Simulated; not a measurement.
# Na2As4In2Cs4, a composed functional: a self-consistent calculation at fixed positions

Program: an electronic-structure code (development build), plane waves with its own PAW datasets. The cell is a known structure type with other elements put in, then strained and with its atoms displaced. It was generated, and needn't be a real material.

## Input

Lengths are in Å, energies in eV and positions fractional. Keys for the starting density, mixing and convergence are left out.

```yaml
crystal:
  lattice:
    - [-0.017378, -0.037655, 7.061925]
    - [7.085317, 0.004961, -0.017347]
    - [3.556949, 8.00424, -3.582071]
  atoms:
    - { symbol: Na, position: [0.259222, 0.001492, 0.00547] }
    - { symbol: Na, position: [0.744302, 0.999304, 0.997304] }
    - { symbol: As, position: [0.603896, 0.627012, 0.198398] }
    - { symbol: As, position: [0.399257, 0.380772, 0.79297] }
    - { symbol: As, position: [0.897527, 0.810206, 0.802438] }
    - { symbol: As, position: [0.0951, 0.187019, 0.191765] }
    - { symbol: In, position: [0.763446, 0.489376, 0.008172] }
    - { symbol: In, position: [0.228398, 0.515112, 0.996596] }
    - { symbol: Cs, position: [0.829804, 0.411512, 0.652945] }
    - { symbol: Cs, position: [0.178001, 0.579957, 0.356024] }
    - { symbol: Cs, position: [0.678316, 0.065735, 0.348197] }
    - { symbol: Cs, position: [0.335167, 0.944923, 0.648845] }
kpoints:
  mp_grid: { grid: [3, 3, 3], shift: [0.0, 0.5, 0.0] }
magnetization:
  spin_polarized: false
scf:
  occupations: { method: cold, width: 0.0267 }
  lower_state_search: "off"
hamiltonian:
  pseudopotentials: { kind: paw }
  xc: { exchange: { b88: 0.56, rpw86: 0.44 }, correlation: lda }
basis:
  ecutwfc: 420
```

## Result

- Free energy: -57121.9262 eV per cell, -4760.1605 eV per atom (its zero depends on the PAW datasets)
- Energy extrapolated to zero smearing: -57121.9262 eV per cell
- Valence electrons: 140
- k-points at the start of the run: 14
- Spin: not polarised

Electrons near each atom are the smooth valence density's integral over a sphere (radii in Å: Na 1.40, As 1.40, In 1.40, Cs 1.40). The spheres may overlap, only waves up to 11 Å⁻¹ are summed, and the values aren't ionic charges.

| Atom | Electrons |
|---|---|
| Na 1 | 8.27 |
| Na 2 | 8.28 |
| As 3 | 14.02 |
| As 4 | 14.00 |
| As 5 | 14.09 |
| As 6 | 14.09 |
| In 7 | 11.45 |
| In 8 | 11.44 |
| Cs 9 | 6.72 |
| Cs 10 | 6.72 |
| Cs 11 | 6.72 |
| Cs 12 | 6.72 |

Long-wave Fourier components of the smooth valence density, as its integral over the cell times exp(-iG·r), in electrons:

| h k l | d, Å | Re | Im |
|---|---|---|---|
| 0 0 1 | 7.983 | 41.0 | 0.10 |
| 1 0 -1 | 6.484 | 1.79 | 1.35 |
| 0 1 1 | 6.479 | -12.9 | 0.20 |
| 0 1 0 | 6.473 | -14.6 | 0.10 |
| 1 0 0 | 6.433 | 1.83 | 0.93 |
| 1 -1 -1 | 5.014 | -4.63 | -0.20 |
| 1 1 0 | 4.989 | -4.15 | -0.22 |
| 1 0 -2 | 4.272 | 2.60 | -1.30 |
| 1 -1 -2 | 4.262 | -32.4 | 1.04 |
| 0 1 2 | 4.258 | -3.21 | 0.37 |
| 0 1 -1 | 4.252 | -2.21 | 1.11 |
| 1 1 -1 | 4.244 | 28.8 | -0.82 |
| 1 -1 0 | 4.230 | 24.9 | 1.00 |
| 1 0 1 | 4.228 | 3.45 | 0.11 |

This state isn't known to be the ground state.
